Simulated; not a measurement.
# F8Li4Cs4, a composed functional: a self-consistent calculation at fixed positions

Program: an electronic-structure code (development build), plane waves with its own PAW datasets. The cell is strained, with displaced atoms. It was generated, and needn't be a real material.

## Input

Lengths are in Å, energies in eV and positions fractional. Keys for the starting density, mixing and convergence are left out.

```yaml
crystal:
  lattice:
    - [6.016759, -0.053663, -0.004956]
    - [3.060346, -5.807564, -0.00024]
    - [0.122515, 0.002113, -8.143037]
  atoms:
    - { symbol: F, position: [0.660928, 0.665392, 0.745456] }
    - { symbol: F, position: [0.344788, 0.330273, 0.251269] }
    - { symbol: Li, position: [0.464018, 0.582644, 0.630591] }
    - { symbol: Li, position: [0.950358, 0.574068, 0.854404] }
    - { symbol: Li, position: [0.52381, 0.436281, 0.374627] }
    - { symbol: Li, position: [0.034221, 0.411613, 0.141737] }
    - { symbol: Cs, position: [0.646368, 0.196374, 0.926904] }
    - { symbol: Cs, position: [0.15725, 0.186546, 0.573445] }
    - { symbol: Cs, position: [0.337233, 0.814661, 0.073189] }
    - { symbol: Cs, position: [0.852856, 0.80879, 0.431008] }
    - { symbol: F, position: [0.145039, 0.706555, 0.755412] }
    - { symbol: F, position: [0.850868, 0.302206, 0.24089] }
    - { symbol: F, position: [0.595513, 0.292753, 0.577812] }
    - { symbol: F, position: [0.113794, 0.283627, 0.936704] }
    - { symbol: F, position: [0.384065, 0.721132, 0.416878] }
    - { symbol: F, position: [0.872068, 0.723335, 0.079524] }
kpoints:
  mp_grid: { grid: [4, 3, 3], shift: [0.0, 0.5, 0.5] }
magnetization:
  spin_polarized: false
scf:
  occupations: { method: fermi_dirac }
  lower_state_search: "off"
hamiltonian:
  pseudopotentials: { kind: paw }
  xc: { exchange: r2scan, correlation: pbe }
basis:
  ecutwfc: 500
```

## Result

- Free energy: -30064.9317 eV per cell, -1879.0582 eV per atom (its zero depends on the PAW datasets)
- Energy extrapolated to zero smearing: -30064.9317 eV per cell
- Valence electrons: 104
- k-points at the start of the run: 19
- Spin: not polarised

Electrons near each atom are the smooth valence density's integral over a sphere (radii in Å: F 0.96, Li 1.40, Cs 1.40). The spheres may overlap, only waves up to 11 Å⁻¹ are summed, and the values aren't ionic charges.

| Atom | Electrons |
|---|---|
| F 1 | 6.77 |
| F 2 | 6.75 |
| Li 3 | 4.46 |
| Li 4 | 4.08 |
| Li 5 | 4.58 |
| Li 6 | 4.41 |
| Cs 7 | 6.71 |
| Cs 8 | 6.70 |
| Cs 9 | 6.71 |
| Cs 10 | 6.71 |
| F 11 | 6.74 |
| F 12 | 6.75 |
| F 13 | 6.78 |
| F 14 | 6.78 |
| F 15 | 6.79 |
| F 16 | 6.76 |

Long-wave Fourier components of the smooth valence density, as its integral over the cell times exp(-iG·r), in electrons:

| h k l | d, Å | Re | Im |
|---|---|---|---|
| 0 0 1 | 8.143 | 0.33 | -0.59 |
| 0 1 0 | 5.780 | -15.4 | 0.19 |
| 1 1 0 | 5.376 | 1.51 | -0.38 |
| 1 0 0 | 5.297 | 0.02 | -0.53 |
| 0 1 -1 | 4.715 | 6.93 | -0.86 |
| 0 1 1 | 4.712 | -5.91 | -1.16 |
| 1 1 1 | 4.515 | -12.7 | -0.74 |
| 1 0 1 | 4.470 | 11.9 | 0.46 |
| 1 1 -1 | 4.458 | -13.3 | -1.09 |
| 1 0 -1 | 4.412 | 13.8 | 1.06 |
| 0 0 2 | 4.072 | -0.16 | -1.34 |
| 0 1 -2 | 3.330 | 12.1 | -1.21 |
| 0 1 2 | 3.327 | 9.43 | -1.04 |
| 1 2 0 | 3.271 | 0.71 | 0.97 |

This state isn't known to be the ground state.
